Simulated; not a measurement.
# MnBi2Te4, PBE: a self-consistent calculation at fixed positions

Program: an electronic-structure code (development build), plane waves with its own PAW datasets. The cell is strained, with displaced atoms. It was generated, and needn't be a real material.

## Input

Lengths are in Å, energies in eV and positions fractional. Keys for the starting density, mixing and convergence are left out.

```yaml
crystal:
  lattice:
    - [2.187814, 3.83372, 0.020272]
    - [-2.160698, 3.818065, 0.014564]
    - [0.008923, -2.487307, 13.81171]
  atoms:
    - { symbol: Mn, position: [0.981639, 0.005599, 0.005511] }
    - { symbol: Bi, position: [0.4488, 0.386096, 0.259244] }
    - { symbol: Bi, position: [0.570553, 0.594591, 0.730962] }
    - { symbol: Te, position: [0.16741, 0.120776, 0.398304] }
    - { symbol: Te, position: [0.858032, 0.85518, 0.600275] }
    - { symbol: Te, position: [0.318228, 0.310162, 0.887637] }
    - { symbol: Te, position: [0.701293, 0.729049, 0.108079] }
kpoints:
  mp_grid: { grid: [5, 5, 2], shift: [0.5, 0.0, 0.0] }
magnetization:
  spin_polarized: false
scf:
  occupations: { method: fermi_dirac }
  lower_state_search: "off"
hamiltonian:
  pseudopotentials: { kind: paw }
  xc: pbe
basis:
  ecutwfc: 420
```

## Result

- Free energy: -56610.6060 eV per cell, -8087.2294 eV per atom (its zero depends on the PAW datasets)
- Energy extrapolated to zero smearing: -56610.4419 eV per cell
- Valence electrons: 109
- k-points at the start of the run: 26
- Spin: not polarised

Electrons near each atom are the smooth valence density's integral over a sphere (radii in Å: Mn 1.40, Bi 1.40, Te 1.40). The spheres may overlap, only waves up to 11 Å⁻¹ are summed, and the values aren't ionic charges.

| Atom | Electrons |
|---|---|
| Mn 1 | 14.00 |
| Bi 2 | 12.64 |
| Bi 3 | 12.66 |
| Te 4 | 13.98 |
| Te 5 | 14.01 |
| Te 6 | 14.03 |
| Te 7 | 14.06 |

Long-wave Fourier components of the smooth valence density, as its integral over the cell times exp(-iG·r), in electrons:

| h k l | d, Å | Re | Im |
|---|---|---|---|
| 0 0 1 | 13.823 | 11.0 | -0.38 |
| 0 0 2 | 6.911 | 2.12 | -2.27 |
| 0 0 3 | 4.608 | 14.4 | -1.16 |
| 1 1 -1 | 3.806 | 5.72 | 2.87 |
| 1 0 0 | 3.779 | -1.70 | 1.94 |
| 1 1 0 | 3.768 | -1.52 | 4.32 |
| 0 1 0 | 3.754 | 5.77 | 0.50 |
| 1 0 -1 | 3.726 | 1.69 | 2.34 |
| 0 1 -1 | 3.707 | 4.53 | 2.67 |
| 1 1 -2 | 3.579 | -7.73 | 0.51 |
| 1 0 1 | 3.569 | -7.33 | 2.27 |
| 0 1 1 | 3.545 | -10.3 | -4.36 |
| 1 1 1 | 3.486 | -3.08 | 4.59 |
| 0 0 4 | 3.456 | -9.09 | -0.86 |

This state isn't known to be the ground state.
